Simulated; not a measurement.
# N2IC4Lu, a composed functional: a self-consistent calculation at fixed positions

Program: an electronic-structure code (development build), plane waves with its own PAW datasets. The cell is a known structure type with other elements put in, at an estimated volume. It was generated, and needn't be a real material.

## Input

Lengths are in Å, energies in eV and positions fractional. Keys for the starting density, mixing and convergence are left out.

```yaml
crystal:
  lattice:
    - [3.421444, 0.0, 0.0]
    - [0.0, 3.421444, 0.0]
    - [0.0, 0.0, 8.434986]
  atoms:
    - { symbol: "N", position: [0.5, 0.5, 0.7428] }
    - { symbol: "N", position: [0.5, 0.5, 0.2572] }
    - { symbol: I, position: [0.0, 0.0, 0.5] }
    - { symbol: C, position: [0.5, 0.0, 0.86] }
    - { symbol: C, position: [0.0, 0.5, 0.86] }
    - { symbol: C, position: [0.5, 0.0, 0.14] }
    - { symbol: C, position: [0.0, 0.5, 0.14] }
    - { symbol: Lu, position: [0.0, 0.0, 0.0] }
kpoints:
  mp_grid: { grid: [3, 3, 1], shift: [0, 0, 0] }
magnetization:
  spin_polarized: false
scf:
  occupations: { method: fermi_dirac }
hamiltonian:
  pseudopotentials: { kind: paw }
  xc:
    exchange: pbe
    correlation: pbe
    exx: { coeff: 0.477, omega: 0.111 }
basis:
  ecutwfc: 420
```

## Result

The hybrid ran on the mesh above. Its free energy and density were then corrected to a 5×5×2 mesh, by adding the change that a PBE run showed between the two meshes.

- Free energy: -23994.6299 eV per cell, -2999.3287 eV per atom (its zero depends on the PAW datasets)
- Valence electrons: 68
- k-points at the start of the run: 3
- Spin: not polarised

Electrons near each atom are the smooth valence density's integral over a sphere (radii in Å: N 1.02, I 1.40, C 1.06, Lu 1.40). The spheres may overlap, only waves up to 11 Å⁻¹ are summed, and the values aren't ionic charges.

| Atom | Electrons |
|---|---|
| N 1 | 4.40 |
| N 2 | 4.40 |
| I 3 | 14.83 |
| C 4 | 3.51 |
| C 5 | 3.51 |
| C 6 | 3.51 |
| C 7 | 3.51 |
| Lu 8 | 24.69 |

Long-wave Fourier components of the smooth valence density, as its integral over the cell times exp(-iG·r), in electrons:

| h k l | d, Å | Re | Im |
|---|---|---|---|
| 0 0 1 | 8.435 | 16.9 | 0.00 |
| 0 0 2 | 4.218 | 22.8 | 0.00 |
| 0 1 0 | 3.421 | 22.8 | 0.00 |
| 1 0 0 | 3.421 | 22.8 | 0.00 |
| 0 1 1 | 3.171 | 7.85 | 0.00 |
| 0 1 -1 | 3.171 | 7.85 | 0.00 |
| 1 0 1 | 3.171 | 7.85 | 0.00 |
| 1 0 -1 | 3.171 | 7.85 | 0.00 |
| 0 0 3 | 2.812 | 1.31 | 0.00 |
| 0 1 2 | 2.657 | 30.7 | 0.00 |
| 0 1 -2 | 2.657 | 30.7 | 0.00 |
| 1 0 2 | 2.657 | 30.7 | 0.00 |
| 1 0 -2 | 2.657 | 30.7 | 0.00 |
| 1 1 0 | 2.419 | 21.7 | 0.00 |

This state isn't known to be the ground state.
